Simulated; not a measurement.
# Cd2Cr4O8, PBE +U: a self-consistent calculation at fixed positions

Program: an electronic-structure code (development build), plane waves with its own PAW datasets. The cell is strained, with displaced atoms. It was generated, and needn't be a real material.

## Input

Lengths are in Å, energies in eV and positions fractional. Keys for the starting density, mixing and convergence are left out.

```yaml
crystal:
  lattice:
    - [0.002319, 4.310482, 4.543327]
    - [4.265386, 0.064876, 4.48077]
    - [4.278684, 4.261222, 0.051578]
  atoms:
    - { symbol: Cd, position: [0.995723, 0.007367, 0.001381] }
    - { symbol: Cd, position: [0.257129, 0.238644, 0.25242] }
    - { symbol: Cr, position: [0.623072, 0.625784, 0.628191], spin: 3.0 }
    - { symbol: Cr, position: [0.121385, 0.626527, 0.627994], spin: 3.0 }
    - { symbol: Cr, position: [0.625057, 0.626084, 0.122958], spin: 3.0 }
    - { symbol: Cr, position: [0.631484, 0.121766, 0.627201], spin: -3.0 }
    - { symbol: O, position: [0.378306, 0.394619, 0.383016] }
    - { symbol: O, position: [0.398735, 0.861909, 0.856281] }
    - { symbol: O, position: [0.386137, 0.386805, 0.842535] }
    - { symbol: O, position: [0.867941, 0.40374, 0.86455] }
    - { symbol: O, position: [0.845666, 0.382486, 0.391221] }
    - { symbol: O, position: [0.869422, 0.864739, 0.863766] }
    - { symbol: O, position: [0.38682, 0.846095, 0.381493] }
    - { symbol: O, position: [0.865772, 0.862109, 0.402529] }
kpoints:
  mp_grid: { grid: [4, 4, 4], shift: [0.0, 0.5, 0.5] }
magnetization:
  spin_polarized: true
scf:
  occupations: { method: fermi_dirac }
hamiltonian:
  pseudopotentials: { kind: paw }
  xc: pbe
  hubbard:
    projectors: all-electron-ortho-atomic
    sites: [{ species: Cr, l: d, u_eff: 3.43 }]
basis:
  ecutwfc: 420
```

## Result

- Free energy: -34554.0895 eV per cell, -2468.1493 eV per atom (its zero depends on the PAW datasets)
- Energy extrapolated to zero smearing: -34554.0895 eV per cell
- Valence electrons: 144
- k-points at the start of the run: 32
- Spin: collinear
- Total spin moment of the cell: about 6.0 μB

Electrons near each atom are the smooth valence density's integral over a sphere (radii in Å: Cd 1.40, Cr 1.40, O 0.95). The spheres may overlap, only waves up to 11 Å⁻¹ are summed, and the values aren't ionic charges. The spin moments are the program's own, from other spheres that don't overlap.

| Atom | Electrons | Spin moment, μB |
|---|---|---|
| Cd 1 | 19.33 | 0.00 |
| Cd 2 | 19.27 | 0.00 |
| Cr 3 | 13.57 | 2.50 |
| Cr 4 | 13.53 | 2.54 |
| Cr 5 | 13.43 | 2.58 |
| Cr 6 | 13.45 | -2.51 |
| O 7 | 5.70 | -0.03 |
| O 8 | 5.72 | -0.01 |
| O 9 | 5.72 | -0.03 |
| O 10 | 5.75 | -0.06 |
| O 11 | 5.70 | -0.01 |
| O 12 | 5.73 | -0.03 |
| O 13 | 5.75 | -0.06 |
| O 14 | 5.73 | -0.02 |

Long-wave Fourier components of the smooth valence density, as the integral over the cell of the density times exp(-iG·r), in electrons:

| h k l | d, Å | Re | Im |
|---|---|---|---|
| 1 1 1 | 5.048 | -2.19 | -2.09 |
| 1 0 0 | 5.044 | -2.39 | 2.90 |
| 0 0 1 | 4.971 | -2.52 | 3.09 |
| 0 1 0 | 4.950 | -1.27 | 2.40 |
| 1 1 0 | 4.485 | 0.57 | -0.79 |
| 0 1 1 | 4.271 | -0.46 | -1.90 |
| 1 0 1 | 4.252 | -0.63 | 1.25 |
| 2 1 1 | 3.127 | 27.9 | -1.91 |
| 1 0 -1 | 3.097 | 28.1 | -0.31 |
| 1 2 1 | 3.089 | 27.9 | 1.35 |
| 0 1 -1 | 3.046 | 27.7 | 0.70 |
| 1 1 2 | 3.019 | 27.4 | -0.77 |
| 1 -1 0 | 3.008 | 27.3 | 0.30 |
| 2 1 0 | 2.700 | 23.3 | 24.7 |

This state isn't known to be the ground state.
